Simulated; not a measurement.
# As4Ni4Sn4, PBE: a self-consistent calculation at fixed positions

Program: an electronic-structure code (development build), plane waves with its own PAW datasets. The cell is a known structure type with other elements put in, then strained and with its atoms displaced. It was generated, and needn't be a real material.

## Input

Lengths are in Å, energies in eV and positions fractional. Keys for the starting density, mixing and convergence are left out.

```yaml
crystal:
  lattice:
    - [-5.232022, 0.025684, -0.028234]
    - [2.665263, -0.028738, 9.173544]
    - [2.592978, 4.729479, 0.005946]
  atoms:
    - { symbol: As, position: [0.552109, 0.092976, 0.247083] }
    - { symbol: As, position: [0.714255, 0.385952, 0.221353] }
    - { symbol: As, position: [0.460384, 0.870897, 0.776888] }
    - { symbol: As, position: [0.297564, 0.591016, 0.729184] }
    - { symbol: Ni, position: [0.016291, 0.012745, 0.258075] }
    - { symbol: Ni, position: [0.255279, 0.501709, 0.279125] }
    - { symbol: Ni, position: [0.025429, 0.010267, 0.77353] }
    - { symbol: Ni, position: [0.704919, 0.469346, 0.709128] }
    - { symbol: Sn, position: [0.365524, 0.282512, 0.619712] }
    - { symbol: Sn, position: [0.976771, 0.266531, 0.923184] }
    - { symbol: Sn, position: [0.732197, 0.710916, 0.452377] }
    - { symbol: Sn, position: [0.051724, 0.777784, 0.067532] }
kpoints:
  mp_grid: { grid: [4, 2, 4], shift: [0.5, 0.0, 0.0] }
magnetization:
  spin_polarized: false
scf:
  occupations: { method: fermi_dirac }
  lower_state_search: "off"
hamiltonian:
  pseudopotentials: { kind: paw }
  xc: pbe
basis:
  ecutwfc: 420
```

## Result

- Free energy: -66877.2878 eV per cell, -5573.1073 eV per atom (its zero depends on the PAW datasets)
- Energy extrapolated to zero smearing: -66877.1718 eV per cell
- Valence electrons: 188
- k-points at the start of the run: 16
- Spin: not polarised

Electrons near each atom are the smooth valence density's integral over a sphere (radii in Å: As 1.40, Ni 1.38, Sn 1.40). The spheres may overlap, only waves up to 11 Å⁻¹ are summed, and the values aren't ionic charges.

| Atom | Electrons |
|---|---|
| As 1 | 13.82 |
| As 2 | 13.87 |
| As 3 | 13.80 |
| As 4 | 13.90 |
| Ni 5 | 17.37 |
| Ni 6 | 17.67 |
| Ni 7 | 17.42 |
| Ni 8 | 18.20 |
| Sn 9 | 12.65 |
| Sn 10 | 12.28 |
| Sn 11 | 12.29 |
| Sn 12 | 12.25 |

Long-wave Fourier components of the smooth valence density, as its integral over the cell times exp(-iG·r), in electrons:

| h k l | d, Å | Re | Im |
|---|---|---|---|
| 0 1 0 | 9.159 | -5.68 | -5.08 |
| 0 0 1 | 4.742 | -1.28 | 4.32 |
| 0 2 0 | 4.580 | 33.0 | 8.09 |
| 1 -1 0 | 4.473 | 17.4 | -4.29 |
| 1 0 0 | 4.450 | 8.73 | -2.81 |
| 1 -1 -1 | 4.435 | -16.0 | -4.20 |
| 1 0 -1 | 4.419 | 17.7 | 4.70 |
| 0 1 -1 | 4.217 | 21.8 | 2.20 |
| 0 1 1 | 4.205 | 6.29 | -6.73 |
| 1 -2 0 | 3.694 | 21.3 | -3.77 |
| 1 -2 -1 | 3.668 | 28.8 | -6.71 |
| 1 1 0 | 3.655 | 32.2 | -1.51 |
| 1 1 -1 | 3.641 | -18.3 | -10.3 |
| 0 2 -1 | 3.300 | 2.71 | 15.9 |

This state isn't known to be the ground state.
